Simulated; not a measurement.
# Sr2FCdO6, LDA: a self-consistent calculation at fixed positions

Program: an electronic-structure code (development build), plane waves with its own PAW datasets. The cell is a known structure type with other elements put in, at an estimated volume, with no exact symmetry. It was generated, and needn't be a real material.

## Input

Lengths are in Å, energies in eV and positions fractional. Keys for the starting density, mixing and convergence are left out.

```yaml
crystal:
  lattice:
    - [-0.06715213, 5.57864793, -0.01535969]
    - [5.54896733, -0.06752747, -0.02508923]
    - [2.75685263, 2.76586698, -4.00017227]
  atoms:
    - { symbol: Sr, position: [0.241595, 0.746396, 0.505002] }
    - { symbol: Sr, position: [0.756416, 0.255349, 0.488254] }
    - { symbol: F, position: [0.997825, 0.993389, 0.001469] }
    - { symbol: Cd, position: [0.496264, 0.495319, 0.004485] }
    - { symbol: O, position: [0.244178, 0.230499, 0.51815] }
    - { symbol: O, position: [0.748556, 0.760332, 0.490718] }
    - { symbol: O, position: [0.203476, 0.262676, 0.025083] }
    - { symbol: O, position: [0.797021, 0.729412, 0.984384] }
    - { symbol: O, position: [0.271056, 0.784415, 0.994786] }
    - { symbol: O, position: [0.718059, 0.207565, 0.023292] }
kpoints:
  mp_grid: { grid: [4, 4, 5], shift: [0.5, 0.5, 0.0] }
magnetization:
  spin_polarized: false
scf:
  occupations: { method: cold, width: 0.0529 }
  lower_state_search: "off"
hamiltonian:
  pseudopotentials: { kind: paw }
  xc: lda
basis:
  ecutwfc: 420
```

## Result

- Free energy: -19120.8109 eV per cell, -1912.0811 eV per atom (its zero depends on the PAW datasets)
- Energy extrapolated to zero smearing: -19120.8103 eV per cell
- Valence electrons: 83
- k-points at the start of the run: 40
- Spin: not polarised

Electrons near each atom are the smooth valence density's integral over a sphere (radii in Å: Sr 1.40, F 0.96, Cd 1.40, O 0.95). The spheres may overlap, only waves up to 11 Å⁻¹ are summed, and the values aren't ionic charges.

| Atom | Electrons |
|---|---|
| Sr 1 | 8.04 |
| Sr 2 | 8.04 |
| F 3 | 6.41 |
| Cd 4 | 19.61 |
| O 5 | 5.44 |
| O 6 | 5.43 |
| O 7 | 5.46 |
| O 8 | 5.45 |
| O 9 | 5.43 |
| O 10 | 5.44 |

Long-wave Fourier components of the smooth valence density, as its integral over the cell times exp(-iG·r), in electrons:

| h k l | d, Å | Re | Im |
|---|---|---|---|
| 1 0 1 | 4.580 | -8.47 | 0.06 |
| 0 1 1 | 4.570 | -11.5 | 0.12 |
| 1 0 0 | 4.556 | -8.15 | -0.36 |
| 0 1 0 | 4.533 | -8.18 | -0.17 |
| 1 -1 0 | 3.982 | 18.4 | -0.79 |
| 0 0 1 | 3.980 | 19.1 | -1.35 |
| 1 1 1 | 3.886 | 18.6 | 0.70 |
| 1 -1 -1 | 2.818 | 16.7 | -0.60 |
| 1 -1 1 | 2.812 | 17.7 | -0.10 |
| 1 1 2 | 2.794 | 17.5 | 0.40 |
| 2 0 1 | 2.789 | 18.7 | 0.91 |
| 0 2 1 | 2.774 | 18.6 | 0.96 |
| 1 1 0 | 2.767 | 17.0 | 0.77 |
| 0 1 2 | 2.402 | -8.82 | 0.47 |

This state isn't known to be the ground state.
